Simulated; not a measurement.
# Br4Cu4Se4Hg4, PBE: a self-consistent calculation at fixed positions

Program: an electronic-structure code (development build), plane waves with its own PAW datasets. The cell is strained, with displaced atoms. It was generated, and needn't be a real material.

## Input

Lengths are in Å, energies in eV and positions fractional. Keys for the starting density, mixing and convergence are left out.

```yaml
crystal:
  lattice:
    - [10.123554, 0.002174, 0.002502]
    - [0.000919, 4.280893, 0.000495]
    - [0.00227, 0.001062, 9.188927]
  atoms:
    - { symbol: Br, position: [0.249076, 0.966135, 0.441999] }
    - { symbol: Br, position: [0.744811, 0.947839, 0.542177] }
    - { symbol: Cu, position: [0.105927, 0.976998, 0.234611] }
    - { symbol: Cu, position: [0.427783, 0.944554, 0.226513] }
    - { symbol: Cu, position: [0.587308, 0.974679, 0.776214] }
    - { symbol: Cu, position: [0.931808, 0.998048, 0.772885] }
    - { symbol: Br, position: [0.244545, 0.974904, 0.041504] }
    - { symbol: Br, position: [0.760486, 0.067858, 0.958112] }
    - { symbol: Se, position: [0.018463, 0.516985, 0.768683] }
    - { symbol: Se, position: [0.502292, 0.477891, 0.766461] }
    - { symbol: Se, position: [0.515082, 0.481906, 0.238449] }
    - { symbol: Se, position: [0.974319, 0.472384, 0.227524] }
    - { symbol: Hg, position: [0.240735, 0.52997, 0.771415] }
    - { symbol: Hg, position: [0.750785, 0.482338, 0.244992] }
    - { symbol: Hg, position: [0.015729, 0.489252, 0.499384] }
    - { symbol: Hg, position: [0.513052, 0.492324, 0.485822] }
kpoints:
  mp_grid: { grid: [2, 4, 2], shift: [0.5, 0.5, 0.0] }
magnetization:
  spin_polarized: false
scf:
  occupations: { method: fermi_dirac }
  lower_state_search: "off"
hamiltonian:
  pseudopotentials: { kind: paw }
  xc: pbe
basis:
  ecutwfc: 420
```

## Result

- Free energy: -114765.6171 eV per cell, -7172.8511 eV per atom (its zero depends on the PAW datasets)
- Energy extrapolated to zero smearing: -114765.6164 eV per cell
- Valence electrons: 248
- k-points at the start of the run: 8
- Spin: not polarised

Electrons near each atom are the smooth valence density's integral over a sphere (radii in Å: Br 1.40, Cu 1.40, Se 1.40, Hg 1.40). The spheres may overlap, only waves up to 11 Å⁻¹ are summed, and the values aren't ionic charges.

| Atom | Electrons |
|---|---|
| Br 1 | 6.10 |
| Br 2 | 6.08 |
| Cu 3 | 18.65 |
| Cu 4 | 18.65 |
| Cu 5 | 18.62 |
| Cu 6 | 18.59 |
| Br 7 | 6.19 |
| Br 8 | 6.13 |
| Se 9 | 15.47 |
| Se 10 | 15.14 |
| Se 11 | 15.55 |
| Se 12 | 15.29 |
| Hg 13 | 18.70 |
| Hg 14 | 18.79 |
| Hg 15 | 18.59 |
| Hg 16 | 18.72 |

Long-wave Fourier components of the smooth valence density, as its integral over the cell times exp(-iG·r), in electrons:

| h k l | d, Å | Re | Im |
|---|---|---|---|
| 1 0 0 | 10.124 | 0.38 | -0.10 |
| 0 0 1 | 9.189 | -17.5 | -2.64 |
| 1 0 1 | 6.806 | -0.16 | 4.32 |
| 1 0 -1 | 6.802 | 1.80 | -6.53 |
| 2 0 0 | 5.062 | 66.1 | -15.0 |
| 0 0 2 | 4.595 | -99.7 | 9.28 |
| 2 0 1 | 4.434 | -17.9 | 9.77 |
| 2 0 -1 | 4.433 | -29.2 | 1.85 |
| 0 1 0 | 4.281 | -31.3 | 7.37 |
| 1 0 2 | 4.184 | -1.52 | -2.09 |
| 1 0 -2 | 4.183 | 2.71 | 2.07 |
| 1 1 0 | 3.943 | 9.08 | -6.80 |
| 1 -1 0 | 3.942 | -9.71 | -0.72 |
| 0 1 1 | 3.881 | 28.5 | 1.84 |

This state isn't known to be the ground state.
